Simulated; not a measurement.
# Ni2Eu2Tl4, PBE: a self-consistent calculation at fixed positions

Program: an electronic-structure code (development build), plane waves with its own PAW datasets. The cell is a known structure type with other elements put in, then strained and with its atoms displaced. It was generated, and needn't be a real material.

## Input

Lengths are in Å, energies in eV and positions fractional. Keys for the starting density, mixing and convergence are left out.

```yaml
crystal:
  lattice:
    - [4.314906, 0.099083, 0.01659]
    - [2.03793, -5.443917, 0.07626]
    - [-0.030152, 0.102404, -8.174994]
  atoms:
    - { symbol: Ni, position: [0.348063, 0.400396, 0.751745] }
    - { symbol: Ni, position: [0.659431, 0.572098, 0.244446] }
    - { symbol: Eu, position: [0.573535, 0.835466, 0.757468] }
    - { symbol: Eu, position: [0.425723, 0.132688, 0.241221] }
    - { symbol: Tl, position: [0.182435, 0.712568, 0.463856] }
    - { symbol: Tl, position: [0.873959, 0.284056, 0.939562] }
    - { symbol: Tl, position: [0.811855, 0.311555, 0.549708] }
    - { symbol: Tl, position: [0.151903, 0.710572, 0.043862] }
kpoints:
  mp_grid: { grid: [5, 4, 3], shift: [0.0, 0.5, 0.5] }
magnetization:
  spin_polarized: false
scf:
  occupations: { method: fermi_dirac }
  lower_state_search: "off"
hamiltonian:
  pseudopotentials: { kind: paw }
  xc: pbe
basis:
  ecutwfc: 420
```

## Result

- Free energy: -74976.6976 eV per cell, -9372.0872 eV per atom (its zero depends on the PAW datasets)
- Energy extrapolated to zero smearing: -74975.7661 eV per cell
- Valence electrons: 122
- k-points at the start of the run: 30
- Spin: not polarised

Electrons near each atom are the smooth valence density's integral over a sphere (radii in Å: Ni 1.38, Eu 1.40, Tl 1.40). The spheres may overlap, only waves up to 11 Å⁻¹ are summed, and the values aren't ionic charges.

| Atom | Electrons |
|---|---|
| Ni 1 | 17.53 |
| Ni 2 | 17.42 |
| Eu 3 | 14.74 |
| Eu 4 | 14.70 |
| Tl 5 | 11.38 |
| Tl 6 | 11.39 |
| Tl 7 | 11.40 |
| Tl 8 | 11.39 |

Long-wave Fourier components of the smooth valence density, as its integral over the cell times exp(-iG·r), in electrons:

| h k l | d, Å | Re | Im |
|---|---|---|---|
| 0 0 1 | 8.173 | 1.96 | 2.15 |
| 0 1 0 | 5.488 | -23.0 | -0.37 |
| 0 1 -1 | 4.610 | -5.07 | 1.13 |
| 0 1 1 | 4.504 | 8.30 | -1.63 |
| 0 0 2 | 4.086 | -25.0 | -0.77 |
| 1 0 0 | 4.076 | -20.0 | -0.47 |
| 1 1 0 | 3.953 | 4.61 | -3.52 |
| 1 0 1 | 3.650 | 8.75 | -0.29 |
| 1 0 -1 | 3.645 | -4.14 | -1.15 |
| 1 1 -1 | 3.582 | 8.76 | 0.06 |
| 1 1 1 | 3.536 | -15.9 | -0.51 |
| 0 1 -2 | 3.318 | 4.88 | 1.55 |
| 0 1 2 | 3.239 | 6.12 | 3.78 |
| 1 0 2 | 2.888 | 43.0 | -0.52 |

This state isn't known to be the ground state.
